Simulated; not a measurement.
# Ba2Mn2Li2F2, a composed functional: a self-consistent calculation at fixed positions

Program: an electronic-structure code (development build), plane waves with its own PAW datasets. The cell is a known structure type with other elements put in, at an estimated volume. It was generated, and needn't be a real material.

## Input

Lengths are in Å, energies in eV and positions fractional. Keys for the starting density, mixing and convergence are left out.

```yaml
crystal:
  lattice:
    - [4.151635, 0.0, 0.0]
    - [0.0, 4.151635, 0.0]
    - [0.0, 0.0, 9.441156]
  atoms:
    - { symbol: Ba, position: [0.25, 0.25, 0.33343] }
    - { symbol: Ba, position: [0.75, 0.75, 0.66657] }
    - { symbol: Mn, position: [0.25, 0.75, 0.0] }
    - { symbol: Mn, position: [0.75, 0.25, 0.0] }
    - { symbol: Li, position: [0.75, 0.75, 0.1444] }
    - { symbol: Li, position: [0.25, 0.25, 0.8556] }
    - { symbol: F, position: [0.25, 0.75, 0.5] }
    - { symbol: F, position: [0.75, 0.25, 0.5] }
kpoints:
  mp_grid: { grid: [3, 3, 1], shift: [0, 0, 0] }
magnetization:
  spin_polarized: false
scf:
  occupations: { method: fermi_dirac, width: 0.0391 }
hamiltonian:
  pseudopotentials: { kind: paw }
  xc:
    exchange: pbe
    correlation: pbe
    exx: [{ coeff: 0.279, omega: 0.84 }, { coeff: 0.032 }]
basis:
  ecutwfc: 420
```

## Result

The hybrid ran on the mesh above. Its free energy and density were then corrected to a 4×4×2 mesh, by adding the change that a PBE run showed between the two meshes.

- Free energy: -21727.0223 eV per cell, -2715.8778 eV per atom (its zero depends on the PAW datasets)
- Valence electrons: 70
- k-points at the start of the run: 3
- Spin: not polarised

Electrons near each atom are the smooth valence density's integral over a sphere (radii in Å: Ba 1.40, Mn 1.40, Li 1.40, F 0.96). The spheres may overlap, only waves up to 11 Å⁻¹ are summed, and the values aren't ionic charges.

| Atom | Electrons |
|---|---|
| Ba 1 | 7.38 |
| Ba 2 | 7.38 |
| Mn 3 | 14.11 |
| Mn 4 | 14.11 |
| Li 5 | 3.00 |
| Li 6 | 3.00 |
| F 7 | 6.75 |
| F 8 | 6.75 |

Long-wave Fourier components of the smooth valence density, as its integral over the cell times exp(-iG·r), in electrons:

| h k l | d, Å | Re | Im |
|---|---|---|---|
| 0 0 1 | 9.441 | 9.92 | 0.00 |
| 0 0 2 | 4.721 | 31.2 | 0.00 |
| 0 1 1 | 3.800 | -5.31 | 0.00 |
| 0 1 -1 | 3.800 | 5.31 | 0.00 |
| 1 0 1 | 3.800 | -5.31 | 0.00 |
| 1 0 -1 | 3.800 | 5.31 | 0.00 |
| 0 0 3 | 3.147 | 13.4 | 0.00 |
| 0 1 2 | 3.118 | 10.1 | 0.00 |
| 0 1 -2 | 3.118 | -10.1 | 0.00 |
| 1 0 2 | 3.118 | 10.1 | 0.00 |
| 1 0 -2 | 3.118 | -10.1 | 0.00 |
| 1 1 0 | 2.936 | 21.2 | 0.00 |
| 1 -1 0 | 2.936 | -21.2 | 0.00 |
| 1 1 1 | 2.803 | 9.92 | 0.00 |

This state isn't known to be the ground state.
